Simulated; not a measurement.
# V4O6, r2SCAN: a self-consistent calculation at fixed positions

Program: an electronic-structure code (development build), plane waves with its own PAW datasets. The cell is strained, with displaced atoms. It was generated, and needn't be a real material.

## Input

Lengths are in Å, energies in eV and positions fractional. Keys for the starting density, mixing and convergence are left out.

```yaml
crystal:
  lattice:
    - [5.29730084, 0.00536091, -0.04592894]
    - [3.1314519, 4.35498691, -0.03950184]
    - [3.09430731, 1.6070409, 3.90828699]
  atoms:
    - { symbol: V, position: [0.09908726, 0.10575248, 0.0975859] }
    - { symbol: V, position: [0.39082314, 0.39885992, 0.39945634] }
    - { symbol: V, position: [0.89712584, 0.89431941, 0.9083639] }
    - { symbol: V, position: [0.59832458, 0.59799915, 0.59663212] }
    - { symbol: O, position: [0.70470243, 0.79923635, 0.24680603] }
    - { symbol: O, position: [0.25921878, 0.69883689, 0.79334894] }
    - { symbol: O, position: [0.7996843, 0.25429331, 0.69612842] }
    - { symbol: O, position: [0.29725634, 0.19344614, 0.76219954] }
    - { symbol: O, position: [0.74803437, 0.30687664, 0.19372157] }
    - { symbol: O, position: [0.19962133, 0.74780094, 0.30185357] }
kpoints:
  mp_grid: { grid: [5, 5, 5], shift: [0.5, 0.5, 0.5] }
magnetization:
  spin_polarized: false
scf:
  occupations: { method: fermi_dirac }
  lower_state_search: "off"
hamiltonian:
  pseudopotentials: { kind: paw }
  xc: r2scan
basis:
  ecutwfc: 500
```

## Result

- Free energy: -15044.2135 eV per cell, -1504.4214 eV per atom (its zero depends on the PAW datasets)
- Energy extrapolated to zero smearing: -15044.1359 eV per cell
- Valence electrons: 88
- k-points at the start of the run: 63
- Spin: not polarised

Electrons near each atom are the smooth valence density's integral over a sphere (radii in Å: V 1.40, O 0.95). The spheres may overlap, only waves up to 11 Å⁻¹ are summed, and the values aren't ionic charges.

| Atom | Electrons |
|---|---|
| V 1 | 18.59 |
| V 2 | 18.06 |
| V 3 | 18.25 |
| V 4 | 18.82 |
| O 5 | 7.03 |
| O 6 | 6.80 |
| O 7 | 6.68 |
| O 8 | 6.93 |
| O 9 | 6.70 |
| O 10 | 6.69 |

Long-wave Fourier components of the smooth valence density, as the integral over the cell of the density times exp(-iG·r), in electrons:

| h k l | d, Å | Re | Im |
|---|---|---|---|
| 1 1 1 | 4.508 | 0.11 | 0.43 |
| 0 1 0 | 4.035 | -0.74 | -0.03 |
| 1 0 0 | 3.998 | 0.09 | -0.31 |
| 0 0 1 | 3.939 | 0.59 | -0.40 |
| 1 1 0 | 3.569 | 19.4 | -0.30 |
| 0 1 1 | 3.565 | 20.8 | -0.26 |
| 1 0 1 | 3.526 | 20.4 | -0.04 |
| 1 2 1 | 2.664 | -32.6 | -0.72 |
| 2 1 1 | 2.628 | -32.3 | -1.27 |
| 1 1 2 | 2.592 | -31.3 | -1.24 |
| 1 -1 0 | 2.429 | 20.5 | 0.30 |
| 0 1 -1 | 2.404 | 20.3 | -0.41 |
| 1 0 -1 | 2.400 | 19.9 | 1.01 |
| 2 2 1 | 2.288 | -0.02 | 1.34 |

This state isn't known to be the ground state.
